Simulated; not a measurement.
# Sc4Ag4, PBE: a self-consistent calculation at fixed positions

Program: an electronic-structure code (development build), plane waves with its own PAW datasets. The cell is strained, with displaced atoms. It was generated, and needn't be a real material.

## Input

Lengths are in Å, energies in eV and positions fractional. Keys for the starting density, mixing and convergence are left out.

```yaml
crystal:
  lattice:
    - [6.859734, 3.429934, -0.003791]
    - [0.002137, 6.855594, -0.006172]
    - [-0.000353, -0.003086, 3.429064]
  atoms:
    - { symbol: Sc, position: [0.222915, 0.149838, 0.427991] }
    - { symbol: Sc, position: [0.276816, 0.61291, 0.475681] }
    - { symbol: Sc, position: [0.735294, 0.375054, 0.576957] }
    - { symbol: Sc, position: [0.74465, 0.910375, 0.473733] }
    - { symbol: Ag, position: [0.031824, 0.984353, 0.979214] }
    - { symbol: Ag, position: [0.003093, 0.489726, 0.920158] }
    - { symbol: Ag, position: [0.495047, 0.299025, 0.938259] }
    - { symbol: Ag, position: [0.492896, 0.736096, 0.994361] }
kpoints:
  mp_grid: { grid: [3, 3, 5], shift: [0.5, 0.0, 0.0] }
magnetization:
  spin_polarized: false
scf:
  occupations: { method: cold, width: 0.0174 }
  lower_state_search: "off"
hamiltonian:
  pseudopotentials: { kind: paw }
  xc: pbe
basis:
  ecutwfc: 420
```

## Result

- Free energy: -38906.5446 eV per cell, -4863.3181 eV per atom (its zero depends on the PAW datasets)
- Energy extrapolated to zero smearing: -38906.5447 eV per cell
- Valence electrons: 120
- k-points at the start of the run: 23
- Spin: not polarised

Electrons near each atom are the smooth valence density's integral over a sphere (radii in Å: Sc 1.40, Ag 1.40). The spheres may overlap, only waves up to 11 Å⁻¹ are summed, and the values aren't ionic charges.

| Atom | Electrons |
|---|---|
| Sc 1 | 9.49 |
| Sc 2 | 9.62 |
| Sc 3 | 9.62 |
| Sc 4 | 9.36 |
| Ag 5 | 18.19 |
| Ag 6 | 18.15 |
| Ag 7 | 18.32 |
| Ag 8 | 18.19 |

Long-wave Fourier components of the smooth valence density, as its integral over the cell times exp(-iG·r), in electrons:

| h k l | d, Å | Re | Im |
|---|---|---|---|
| 1 0 0 | 6.859 | -1.51 | -4.91 |
| 1 1 0 | 6.134 | 9.50 | -2.01 |
| 0 1 0 | 6.131 | -7.05 | -1.77 |
| 2 1 0 | 3.805 | -11.0 | -4.99 |
| 1 -1 0 | 3.803 | 6.72 | 1.58 |
| 2 0 0 | 3.429 | 27.1 | -5.62 |
| 0 0 1 | 3.429 | 26.1 | 12.2 |
| 1 2 0 | 3.428 | 25.3 | 0.11 |
| 1 0 -1 | 3.067 | 4.88 | -5.62 |
| 2 2 0 | 3.067 | 1.90 | 2.48 |
| 1 0 1 | 3.067 | -5.13 | -1.77 |
| 0 2 0 | 3.065 | 3.99 | 9.07 |
| 1 1 -1 | 2.995 | 6.93 | -5.44 |
| 0 1 -1 | 2.995 | -8.48 | 12.8 |

This state isn't known to be the ground state.
